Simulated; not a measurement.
# Sr4MoFe2O12, a composed functional +U: a self-consistent calculation at fixed positions

Program: an electronic-structure code (development build), plane waves with its own PAW datasets. The cell is a crystal's, with a point defect. It was generated, and needn't be a real material.

## Input

Lengths are in Å, energies in eV and positions fractional. Keys for the starting density, mixing and convergence are left out.

```yaml
crystal:
  lattice:
    - [-2.934839, 2.941615, 4.03748]
    - [5.689015, -0.078113, -0.072272]
    - [2.778613, 8.690893, -4.053177]
  atoms:
    - { symbol: Sr, position: [0.115739, 0.241651, 0.623472] }
    - { symbol: Sr, position: [0.627345, 0.252861, 0.118967] }
    - { symbol: Sr, position: [0.384127, 0.753285, 0.872761] }
    - { symbol: Sr, position: [0.868298, 0.746881, 0.374549] }
    - { symbol: Mo, position: [0.25245, 0.50111, 0.247548], spin: 2.0 }
    - { symbol: Fe, position: [0.99921, 0.999292, 0.003788], spin: 4.0 }
    - { symbol: Fe, position: [0.503769, 0.01565, 0.496777], spin: 4.0 }
    - { symbol: O, position: [0.356003, 0.247159, 0.87958] }
    - { symbol: O, position: [0.840332, 0.215901, 0.383872] }
    - { symbol: O, position: [0.143765, 0.760099, 0.616586] }
    - { symbol: O, position: [0.63839, 0.752571, 0.12404] }
    - { symbol: O, position: [0.131994, 0.245671, 0.125485] }
    - { symbol: O, position: [0.639704, 0.263501, 0.62041] }
    - { symbol: O, position: [0.115359, 0.743491, 0.125199] }
    - { symbol: O, position: [0.630425, 0.748472, 0.626518] }
    - { symbol: O, position: [0.382599, 0.755104, 0.380721] }
    - { symbol: O, position: [0.874939, 0.746238, 0.878271] }
    - { symbol: O, position: [0.37639, 0.241238, 0.382697] }
    - { symbol: O, position: [0.880157, 0.240198, 0.882899] }
kpoints:
  mp_grid: { grid: [4, 4, 2], shift: [0.5, 0.5, 0.0] }
magnetization:
  spin_polarized: true
scf:
  occupations: { method: fermi_dirac }
hamiltonian:
  pseudopotentials: { kind: paw }
  xc:
    exchange: { pbe: { weight: 1.0, kappa: 0.833, mu: 0.1638 } }
    correlation: { pbe: { weight: 1.0, beta: 0.0796 } }
  hubbard:
    projectors: all-electron-ortho-atomic
    sites: [{ species: Mo, l: d, u: 2.79, j: 0.67 }]
basis:
  ecutwfc: 420
```

## Result

- Free energy: -34609.7795 eV per cell, -1821.5673 eV per atom (its zero depends on the PAW datasets)
- Energy extrapolated to zero smearing: -34609.6667 eV per cell
- Valence electrons: 158
- k-points at the start of the run: 16
- Spin: collinear
- Total spin moment of the cell: about 6.0 μB

Electrons near each atom are the smooth valence density's integral over a sphere (radii in Å: Sr 1.40, Mo 1.40, Fe 1.40, O 0.95). The spheres may overlap, only waves up to 11 Å⁻¹ are summed, and the values aren't ionic charges. The spin moments are the program's own, from other spheres that don't overlap.

| Atom | Electrons | Spin moment, μB |
|---|---|---|
| Sr 1 | 7.96 | 0.01 |
| Sr 2 | 7.98 | 0.00 |
| Sr 3 | 7.95 | 0.01 |
| Sr 4 | 7.98 | 0.00 |
| Mo 5 | 12.68 | -0.51 |
| Fe 6 | 16.26 | 2.31 |
| Fe 7 | 16.51 | 2.22 |
| O 8 | 5.44 | 0.22 |
| O 9 | 5.64 | 0.11 |
| O 10 | 5.44 | 0.31 |
| O 11 | 5.64 | 0.06 |
| O 12 | 5.64 | 0.07 |
| O 13 | 5.41 | 0.22 |
| O 14 | 5.61 | 0.06 |
| O 15 | 5.38 | 0.11 |
| O 16 | 5.60 | 0.08 |
| O 17 | 5.41 | 0.12 |
| O 18 | 5.62 | 0.09 |
| O 19 | 5.44 | 0.08 |

Eigenvalues of the Hubbard occupation matrices (spin up; spin down):

- Mo 5 4d: 0.30 0.33 0.34 0.37 0.38; 0.37 0.39 0.53 0.56 0.72

Long-wave Fourier components of the smooth valence density, as its integral over the cell times exp(-iG·r), in electrons:

| h k l | d, Å | Re | Im |
|---|---|---|---|
| 0 0 1 | 9.425 | -0.17 | -13.2 |
| 1 -1 0 | 4.946 | 1.40 | 9.86 |
| 1 0 0 | 4.846 | -0.40 | -8.41 |
| 0 1 1 | 4.787 | -0.84 | 10.5 |
| 0 0 2 | 4.713 | 20.3 | -0.43 |
| 1 0 1 | 4.698 | 18.8 | -0.23 |
| 1 -1 -1 | 4.693 | 19.3 | 1.26 |
| 0 1 0 | 4.581 | 18.3 | -1.02 |
| 1 -1 1 | 4.122 | 31.1 | 1.13 |
| 0 1 2 | 4.011 | 31.1 | -1.16 |
| 1 0 -1 | 4.004 | 31.4 | -1.39 |
| 1 0 2 | 3.765 | -0.20 | 7.07 |
| 1 -1 -2 | 3.716 | -0.30 | -9.57 |
| 0 1 -1 | 3.672 | -1.24 | -6.82 |

This state isn't known to be the ground state.
